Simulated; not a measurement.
# Pt3S4Rb2, PBE: a self-consistent calculation at fixed positions

Program: an electronic-structure code (development build), plane waves with its own PAW datasets. The cell is a slab in vacuum. It was generated, and needn't be a real material.

## Input

Lengths are in Å, energies in eV and positions fractional. Keys for the starting density, mixing and convergence are left out.

```yaml
crystal:
  lattice:
    - [6.449999, 0.0, 0.0]
    - [-3.330242, -5.538119, 0.0]
    - [0.0, 0.0, 18.247031]
  atoms:
    - { symbol: Pt, position: [0.068563, 0.080613, 0.044153] }
    - { symbol: S, position: [0.231063, 0.924135, 0.1302] }
    - { symbol: S, position: [0.404219, 0.760988, 0.329512] }
    - { symbol: S, position: [0.73525, 0.432424, 0.323206] }
    - { symbol: S, position: [0.881191, 0.247537, 0.131885] }
    - { symbol: Pt, position: [0.566957, 0.058958, 0.042015] }
    - { symbol: Pt, position: [0.06013, 0.562271, 0.040758] }
    - { symbol: Rb, position: [0.067105, 0.089423, 0.292947] }
    - { symbol: Rb, position: [0.560574, 0.587581, 0.158458] }
kpoints:
  mp_grid: { grid: [3, 3, 1], shift: [0.5, 0.5, 0.0] }
magnetization:
  spin_polarized: false
scf:
  occupations: { method: fermi_dirac }
  lower_state_search: "off"
hamiltonian:
  pseudopotentials: { kind: paw }
  xc: pbe
basis:
  ecutwfc: 420
```

## Result

- Free energy: -47708.0540 eV per cell, -5300.8949 eV per atom (its zero depends on the PAW datasets)
- Energy extrapolated to zero smearing: -47707.8147 eV per cell
- Valence electrons: 96
- k-points at the start of the run: 5
- Spin: not polarised

Electrons near each atom are the smooth valence density's integral over a sphere (radii in Å: Pt 1.40, S 1.32, Rb 1.40). The spheres may overlap, only waves up to 11 Å⁻¹ are summed, and the values aren't ionic charges.

| Atom | Electrons |
|---|---|
| Pt 1 | 16.69 |
| S 2 | 5.21 |
| S 3 | 4.85 |
| S 4 | 4.86 |
| S 5 | 5.23 |
| Pt 6 | 16.71 |
| Pt 7 | 16.67 |
| Rb 8 | 7.43 |
| Rb 9 | 7.45 |

Long-wave Fourier components of the smooth valence density, as its integral over the cell times exp(-iG·r), in electrons:

| h k l | d, Å | Re | Im |
|---|---|---|---|
| 0 0 1 | 18.247 | 56.2 | -48.7 |
| 0 0 2 | 9.123 | 26.5 | -30.8 |
| 0 0 3 | 6.082 | 33.3 | -34.8 |
| 1 -1 0 | 5.620 | -11.3 | 2.13 |
| 0 1 0 | 5.538 | 13.5 | -6.83 |
| 1 0 0 | 5.528 | 13.5 | -5.36 |
| 1 -1 1 | 5.371 | -12.9 | 0.82 |
| 1 -1 -1 | 5.371 | -14.8 | 2.40 |
| 0 1 1 | 5.299 | 10.9 | -10.8 |
| 0 1 -1 | 5.299 | 14.6 | -3.15 |
| 1 0 1 | 5.290 | 11.9 | -8.61 |
| 1 0 -1 | 5.290 | 14.4 | -1.84 |
| 1 -1 2 | 4.785 | -17.0 | 6.08 |
| 1 -1 -2 | 4.785 | -18.9 | -4.31 |

This state isn't known to be the ground state.
